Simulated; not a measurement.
# RbHgN3O6, PBEsol with spin-orbit coupling: a self-consistent calculation at fixed positions

Program: an electronic-structure code (development build), plane waves with its own PAW datasets. The cell matches entry 1010349 of the Crystallography Open Database, at 0.998 times its volume per atom.

## Input

Lengths are in Å, energies in eV and positions fractional. Keys for the starting density, mixing and convergence are left out.

```yaml
crystal:
  lattice:
    - [5.446663, 0.0, 0.0]
    - [0.0, 5.446663, 0.0]
    - [0.0, 0.0, 5.446663]
  atoms:
    - { symbol: Rb, position: [0.0, 0.0, 0.0] }
    - { symbol: Hg, position: [0.5, 0.5, 0.5] }
    - { symbol: "N", position: [0.0, 0.5, 0.5] }
    - { symbol: "N", position: [0.5, 0.0, 0.5] }
    - { symbol: "N", position: [0.5, 0.5, 0.0] }
    - { symbol: O, position: [0.0, 0.24, 0.5] }
    - { symbol: O, position: [0.0, 0.76, 0.5] }
    - { symbol: O, position: [0.5, 0.0, 0.24] }
    - { symbol: O, position: [0.5, 0.0, 0.76] }
    - { symbol: O, position: [0.24, 0.5, 0.0] }
    - { symbol: O, position: [0.76, 0.5, 0.0] }
kpoints:
  mp_grid: { grid: [4, 4, 4], shift: [0.5, 0.5, 0.5] }
magnetization:
  noncollinear: true
  spin_orbit: true
scf:
  occupations: { method: cold, width: 0.0587 }
hamiltonian:
  pseudopotentials: { kind: paw_fr }
  xc: pbesol
basis:
  ecutwfc: 420
```

## Result

- Free energy: -21402.2812 eV per cell, -1945.6619 eV per atom (its zero depends on the PAW datasets)
- Energy extrapolated to zero smearing: -21402.2780 eV per cell
- Valence electrons: 80
- k-points at the start of the run: 4
- Spin: spinor wavefunctions, with every site's spin moment under 0.01 μB

Electrons near each atom are the smooth valence density's integral over a sphere (radii in Å: Rb 1.40, Hg 1.40, N 1.02, O 0.95). The spheres may overlap, only waves up to 11 Å⁻¹ are summed, and the values aren't ionic charges.

| Atom | Electrons |
|---|---|
| Rb 1 | 7.46 |
| Hg 2 | 18.47 |
| N 3 | 4.98 |
| N 4 | 4.98 |
| N 5 | 4.98 |
| O 6 | 5.51 |
| O 7 | 5.51 |
| O 8 | 5.51 |
| O 9 | 5.51 |
| O 10 | 5.51 |
| O 11 | 5.51 |

Long-wave Fourier components of the smooth valence density, as its integral over the cell times exp(-iG·r), in electrons:

| h k l | d, Å | Re | Im |
|---|---|---|---|
| 0 0 1 | 5.447 | -13.8 | 0.00 |
| 0 1 0 | 5.447 | -13.8 | 0.00 |
| 1 0 0 | 5.447 | -13.8 | 0.00 |
| 0 1 1 | 3.851 | 6.80 | 0.00 |
| 0 1 -1 | 3.851 | 6.80 | 0.00 |
| 1 0 1 | 3.851 | 6.80 | 0.00 |
| 1 0 -1 | 3.851 | 6.80 | 0.00 |
| 1 1 0 | 3.851 | 6.80 | 0.00 |
| 1 -1 0 | 3.851 | 6.80 | 0.00 |
| 1 1 1 | 3.145 | -0.71 | 0.00 |
| 1 1 -1 | 3.145 | -0.71 | 0.00 |
| 1 -1 1 | 3.145 | -0.71 | 0.00 |
| 1 -1 -1 | 3.145 | -0.71 | 0.00 |
| 0 0 2 | 2.723 | 31.3 | 0.00 |

A later search on this cell and these settings reached a lower state, so the state above isn't the ground state.
